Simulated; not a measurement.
# Pr2C2N4Li2, PBE +U: a self-consistent calculation at fixed positions

Program: an electronic-structure code (development build), plane waves with its own PAW datasets. The cell is a known structure type with other elements put in, at an estimated volume. It was generated, and needn't be a real material.

## Input

Lengths are in Å, energies in eV and positions fractional. Keys for the starting density, mixing and convergence are left out.

```yaml
crystal:
  lattice:
    - [5.03056019, 0.0, 0.0]
    - [0.0, 3.80378073, 0.0]
    - [-1.32807256, 0.0, 6.99516349]
  atoms:
    - { symbol: Pr, position: [0.82426, 0.25, 0.26333], spin: 2.0 }
    - { symbol: Pr, position: [0.17574, 0.75, 0.73667], spin: -2.0 }
    - { symbol: C, position: [0.6521, 0.25, 0.6412] }
    - { symbol: C, position: [0.3479, 0.75, 0.3588] }
    - { symbol: "N", position: [0.5671, 0.75, 0.3405] }
    - { symbol: "N", position: [0.4329, 0.25, 0.6595] }
    - { symbol: Li, position: [0.74424, 0.75, 0.95653] }
    - { symbol: Li, position: [0.25576, 0.25, 0.04347] }
    - { symbol: "N", position: [0.1213, 0.75, 0.3814] }
    - { symbol: "N", position: [0.8787, 0.25, 0.6186] }
kpoints:
  mp_grid: { grid: [4, 5, 3], shift: [0.0, 0.0, 0.0] }
magnetization:
  spin_polarized: true
scf:
  occupations: { method: tetrahedron }
hamiltonian:
  pseudopotentials: { kind: paw }
  xc: pbe
  hubbard:
    projectors: all-electron-ortho-atomic
    sites: [{ species: Pr, l: f, u_eff: 6.68 }]
basis:
  ecutwfc: 420
```

## Result

- Free energy: -16314.9192 eV per cell, -1631.4919 eV per atom (its zero depends on the PAW datasets)
- Valence electrons: 60
- k-points at the start of the run: 31 (the crystal's symmetry wasn't imposed)
- Spin: collinear
- Total spin moment of the cell: about 0.0 μB

Electrons near each atom are the smooth valence density's integral over a sphere (radii in Å: Pr 1.40, C 1.06, N 1.02, Li 1.40). The spheres may overlap, only waves up to 11 Å⁻¹ are summed, and the values aren't ionic charges. The spin moments are the program's own, from other spheres that don't overlap.

| Atom | Electrons | Spin moment, μB |
|---|---|---|
| Pr 1 | 10.50 | 1.95 |
| Pr 2 | 10.50 | -1.95 |
| C 3 | 5.83 | 0.00 |
| C 4 | 5.83 | 0.00 |
| N 5 | 5.60 | 0.00 |
| N 6 | 5.60 | 0.00 |
| Li 7 | 2.76 | 0.00 |
| Li 8 | 2.76 | 0.00 |
| N 9 | 5.54 | 0.00 |
| N 10 | 5.54 | 0.00 |

Long-wave Fourier components of the smooth valence density, as its integral over the cell times exp(-iG·r), in electrons:

| h k l | d, Å | Re | Im |
|---|---|---|---|
| 0 0 1 | 6.995 | -13.0 | 0.00 |
| 1 0 0 | 4.942 | 2.91 | 0.00 |
| 1 0 -1 | 4.446 | -8.18 | 0.00 |
| 1 0 1 | 3.723 | 8.52 | 0.00 |
| 0 0 2 | 3.498 | -13.1 | 0.00 |
| 0 1 1 | 3.342 | 1.51 | 0.00 |
| 0 1 -1 | 3.342 | -1.51 | 0.00 |
| 1 0 -2 | 3.145 | -3.77 | 0.00 |
| 1 1 0 | 3.014 | 12.1 | 0.00 |
| 1 -1 0 | 3.014 | -12.1 | 0.00 |
| 1 1 -1 | 2.890 | 0.23 | 0.00 |
| 1 -1 -1 | 2.890 | -0.23 | 0.00 |
| 1 1 1 | 2.660 | -15.3 | 0.00 |
| 1 -1 1 | 2.660 | 15.3 | 0.00 |

This state isn't known to be the ground state. An open f shell has many self-consistent states, and a run often ends in a higher one.
